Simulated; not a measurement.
# Ba2O6NaOs, r2SCAN: a self-consistent calculation at fixed positions

Program: an electronic-structure code (development build), plane waves with its own PAW datasets. The cell is a slab in vacuum. It was generated, and needn't be a real material.

## Input

Lengths are in Å, energies in eV and positions fractional. Keys for the starting density, mixing and convergence are left out.

```yaml
crystal:
  lattice:
    - [5.672739, 0.0, 0.0]
    - [2.854551, 5.145898, 0.0]
    - [0.0, 0.0, 11.70523]
  atoms:
    - { symbol: Ba, position: [0.465733, 0.460627, 0.250213] }
    - { symbol: Ba, position: [0.794078, 0.780304, 0.052449] }
    - { symbol: O, position: [0.414662, 0.973971, 0.243237] }
    - { symbol: O, position: [0.284847, 0.275834, 0.060107] }
    - { symbol: O, position: [0.824721, 0.275686, 0.061274] }
    - { symbol: O, position: [0.973471, 0.973203, 0.24444] }
    - { symbol: O, position: [0.978238, 0.42661, 0.240746] }
    - { symbol: O, position: [0.25828, 0.839854, 0.062151] }
    - { symbol: Na, position: [0.78522, 0.786034, 0.353857] }
    - { symbol: Os, position: [0.128403, 0.135364, 0.150841] }
kpoints:
  mp_grid: { grid: [4, 4, 1], shift: [0.5, 0.0, 0.0] }
magnetization:
  spin_polarized: false
scf:
  occupations: { method: fermi_dirac, width: 0.1015 }
  lower_state_search: "off"
hamiltonian:
  pseudopotentials: { kind: paw }
  xc: r2scan
basis:
  ecutwfc: 500
```

## Result

- Free energy: -28229.4423 eV per cell, -2822.9442 eV per atom (its zero depends on the PAW datasets)
- Energy extrapolated to zero smearing: -28229.3460 eV per cell
- Valence electrons: 81
- k-points at the start of the run: 8
- Spin: not polarised

Electrons near each atom are the smooth valence density's integral over a sphere (radii in Å: Ba 1.40, O 0.95, Na 1.40, Os 1.40). The spheres may overlap, only waves up to 11 Å⁻¹ are summed, and the values aren't ionic charges.

| Atom | Electrons |
|---|---|
| Ba 1 | 7.33 |
| Ba 2 | 7.32 |
| O 3 | 5.81 |
| O 4 | 5.73 |
| O 5 | 5.72 |
| O 6 | 5.72 |
| O 7 | 5.79 |
| O 8 | 5.73 |
| Na 9 | 8.39 |
| Os 10 | 16.69 |

Long-wave Fourier components of the smooth valence density, as the integral over the cell of the density times exp(-iG·r), in electrons:

| h k l | d, Å | Re | Im |
|---|---|---|---|
| 0 0 1 | 11.705 | 29.8 | -56.0 |
| 0 0 2 | 5.853 | -12.8 | -22.6 |
| 0 1 0 | 5.146 | 12.2 | -4.09 |
| 1 1 0 | 4.976 | -7.57 | -12.6 |
| 1 0 0 | 4.961 | 13.1 | -3.90 |
| 0 1 1 | 4.711 | 2.00 | -18.7 |
| 0 1 -1 | 4.711 | 9.50 | -1.22 |
| 1 1 1 | 4.579 | -7.95 | -5.79 |
| 1 1 -1 | 4.579 | 11.7 | -15.3 |
| 1 0 1 | 4.567 | 2.68 | -18.9 |
| 1 0 -1 | 4.567 | 10.1 | -0.31 |
| 0 0 3 | 3.902 | 3.92 | -3.61 |
| 0 1 2 | 3.865 | -17.4 | -4.66 |
| 0 1 -2 | 3.865 | 13.5 | 8.64 |

This state isn't known to be the ground state.
